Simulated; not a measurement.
# Tb2Ti2Cr3, a composed functional: a self-consistent calculation at fixed positions

Program: an electronic-structure code (development build), plane waves with its own PAW datasets. The cell is a known structure type with other elements put in, at an estimated volume. It was generated, and needn't be a real material.

## Input

Lengths are in Å, energies in eV and positions fractional. Keys for the starting density, mixing and convergence are left out.

```yaml
crystal:
  lattice:
    - [4.00176032, 0.0, 0.0]
    - [2.00088016, -10.66267676, 0.0]
    - [0.0, 0.0, -3.67941042]
  atoms:
    - { symbol: Tb, position: [0.17641, 0.64718, 0.0] }
    - { symbol: Tb, position: [0.82359, 0.35282, 0.0] }
    - { symbol: Ti, position: [0.28698, 0.42604, 0.5] }
    - { symbol: Ti, position: [0.71302, 0.57396, 0.5] }
    - { symbol: Cr, position: [0.4198, 0.1604, 0.5] }
    - { symbol: Cr, position: [0.5802, 0.8396, 0.5] }
    - { symbol: Cr, position: [0.0, 0.0, 0.0] }
kpoints:
  mp_grid: { grid: [5, 2, 5], shift: [0.0, 0.0, 0.5] }
magnetization:
  spin_polarized: false
scf:
  occupations: { method: fermi_dirac }
  lower_state_search: "off"
hamiltonian:
  pseudopotentials: { kind: paw }
  xc: { exchange: { b88: 0.17, slater: 0.83 }, correlation: pbe }
basis:
  ecutwfc: 420
```

## Result

- Free energy: -34221.2769 eV per cell, -4888.7538 eV per atom (its zero depends on the PAW datasets)
- Energy extrapolated to zero smearing: -34220.3854 eV per cell
- Valence electrons: 104
- k-points at the start of the run: 18
- Spin: not polarised

Electrons near each atom are the smooth valence density's integral over a sphere (radii in Å: Tb 1.40, Ti 1.40, Cr 1.40). The spheres may overlap, only waves up to 11 Å⁻¹ are summed, and the values aren't ionic charges.

| Atom | Electrons |
|---|---|
| Tb 1 | 17.07 |
| Tb 2 | 17.07 |
| Ti 3 | 11.20 |
| Ti 4 | 11.20 |
| Cr 5 | 12.71 |
| Cr 6 | 12.71 |
| Cr 7 | 12.60 |

Long-wave Fourier components of the smooth valence density, as its integral over the cell times exp(-iG·r), in electrons:

| h k l | d, Å | Re | Im |
|---|---|---|---|
| 0 1 0 | 10.663 | -14.4 | 0.00 |
| 0 2 0 | 5.331 | 5.03 | 0.00 |
| 1 0 0 | 3.933 | 0.18 | 0.00 |
| 1 1 0 | 3.933 | 0.18 | 0.00 |
| 0 0 1 | 3.679 | -0.67 | 0.00 |
| 0 3 0 | 3.554 | 11.2 | 0.00 |
| 1 2 0 | 3.487 | -5.96 | 0.00 |
| 1 -1 0 | 3.487 | -5.96 | 0.00 |
| 0 1 1 | 3.478 | -1.69 | 0.00 |
| 0 1 -1 | 3.478 | -1.69 | 0.00 |
| 0 2 1 | 3.028 | 2.23 | 0.00 |
| 0 2 -1 | 3.028 | 2.23 | 0.00 |
| 1 3 0 | 2.918 | 27.6 | 0.00 |
| 1 -2 0 | 2.918 | 27.6 | 0.00 |

This state isn't known to be the ground state.
